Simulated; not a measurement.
# SrGeO3, PBE: a self-consistent calculation at fixed positions

Program: an electronic-structure code (development build), plane waves with its own PAW datasets. The cell is strained, with displaced atoms. It was generated, and needn't be a real material.

## Input

Lengths are in Å, energies in eV and positions fractional. Keys for the starting density, mixing and convergence are left out.

```yaml
crystal:
  lattice:
    - [3.852051, -0.034618, 0.028885]
    - [-0.034618, 3.75702, 0.001076]
    - [0.028885, 0.001076, 3.789598]
  atoms:
    - { symbol: Sr, position: [0.953533, 0.031062, 0.033402] }
    - { symbol: Ge, position: [0.500774, 0.515513, 0.493296] }
    - { symbol: O, position: [0.988368, 0.491821, 0.478839] }
    - { symbol: O, position: [0.441292, 0.008644, 0.482583] }
    - { symbol: O, position: [0.475404, 0.518251, 0.012594] }
kpoints:
  mp_grid: { grid: [5, 5, 5], shift: [0.5, 0.5, 0.0] }
magnetization:
  spin_polarized: false
scf:
  occupations: { method: fermi_dirac }
  lower_state_search: "off"
hamiltonian:
  pseudopotentials: { kind: paw }
  xc: pbe
basis:
  ecutwfc: 420
```

## Result

- Free energy: -9544.4585 eV per cell, -1908.8917 eV per atom (its zero depends on the PAW datasets)
- Energy extrapolated to zero smearing: -9544.4584 eV per cell
- Valence electrons: 42
- k-points at the start of the run: 63
- Spin: not polarised

Electrons near each atom are the smooth valence density's integral over a sphere (radii in Å: Sr 1.40, Ge 1.40, O 0.95). The spheres may overlap, only waves up to 11 Å⁻¹ are summed, and the values aren't ionic charges.

| Atom | Electrons |
|---|---|
| Sr 1 | 8.16 |
| Ge 2 | 14.41 |
| O 3 | 5.78 |
| O 4 | 5.79 |
| O 5 | 5.80 |

Long-wave Fourier components of the smooth valence density, as the integral over the cell of the density times exp(-iG·r), in electrons:

| h k l | d, Å | Re | Im |
|---|---|---|---|
| 1 0 0 | 3.851 | -9.60 | -0.46 |
| 0 0 1 | 3.789 | -9.77 | -3.34 |
| 0 1 0 | 3.757 | -9.74 | -0.08 |
| 1 0 1 | 2.722 | 8.42 | 1.41 |
| 1 -1 0 | 2.714 | 8.49 | 2.01 |
| 1 0 -1 | 2.681 | 8.16 | 1.85 |
| 0 1 1 | 2.669 | 8.35 | -0.72 |
| 0 1 -1 | 2.667 | 8.62 | -0.69 |
| 1 1 0 | 2.665 | 8.83 | -2.20 |
| 1 -1 1 | 2.217 | 4.86 | 2.72 |
| 1 -1 -1 | 2.196 | 4.31 | 3.31 |
| 1 1 1 | 2.191 | 4.90 | 2.34 |
| 1 1 -1 | 2.169 | 5.03 | 3.05 |
| 2 0 0 | 1.926 | 16.6 | 4.29 |

This state isn't known to be the ground state.
